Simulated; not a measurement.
# Ni2Th, r2SCAN: a self-consistent calculation at fixed positions

Program: an electronic-structure code (development build), plane waves with its own PAW datasets. The cell matches entry 2310350 of the Crystallography Open Database, at 0.964 times its volume per atom.

## Input

Lengths are in Å, energies in eV and positions fractional. Keys for the starting density, mixing and convergence are left out.

```yaml
crystal:
  lattice:
    - [3.9121173, 0.0, 0.0]
    - [-1.95605865, 3.38799237, 0.0]
    - [0.0, 0.0, 3.79751993]
  atoms:
    - { symbol: Ni, position: [0.3333, 0.6667, 0.5] }
    - { symbol: Ni, position: [0.6666, 0.3333, 0.5] }
    - { symbol: Th, position: [0.0, 0.0, 0.0] }
kpoints:
  mp_grid: { grid: [5, 5, 5], shift: [0.0, 0.0, 0.0] }
magnetization:
  spin_polarized: false
scf:
  occupations: { method: gaussian, width: 0.06 }
  lower_state_search: "off"
hamiltonian:
  pseudopotentials: { kind: paw }
  xc: r2scan
basis:
  ecutwfc: 500
```

## Result

- Free energy: -24936.0029 eV per cell, -8312.0010 eV per atom (its zero depends on the PAW datasets)
- Energy extrapolated to zero smearing: -24935.9985 eV per cell
- Valence electrons: 48
- k-points at the start of the run: 27
- Spin: not polarised

Electrons near each atom are the smooth valence density's integral over a sphere (radii in Å: Ni 1.38, Th 1.40). The spheres may overlap, only waves up to 11 Å⁻¹ are summed, and the values aren't ionic charges.

| Atom | Electrons |
|---|---|
| Ni 1 | 18.15 |
| Ni 2 | 18.15 |
| Th 3 | 8.62 |

Long-wave Fourier components of the smooth valence density, as its integral over the cell times exp(-iG·r), in electrons:

| h k l | d, Å | Re | Im |
|---|---|---|---|
| 0 0 1 | 3.797 | -24.4 | 0.00 |
| 1 0 0 | 3.388 | -9.64 | 0.00 |
| 1 -1 0 | 3.388 | -9.64 | 0.00 |
| 0 1 0 | 3.388 | -9.63 | 0.00 |
| 1 0 1 | 2.528 | 14.9 | 0.00 |
| 1 0 -1 | 2.528 | 14.9 | 0.00 |
| 1 -1 1 | 2.528 | 14.9 | 0.00 |
| 1 -1 -1 | 2.528 | 14.9 | 0.00 |
| 0 1 1 | 2.528 | 14.9 | 0.00 |
| 0 1 -1 | 2.528 | 14.9 | 0.00 |
| 2 -1 0 | 1.956 | 21.4 | 0.01 |
| 1 1 0 | 1.956 | 21.4 | 0.01 |
| 1 -2 0 | 1.956 | 21.4 | 0.01 |
| 0 0 2 | 1.899 | 20.6 | 0.00 |

This state isn't known to be the ground state.
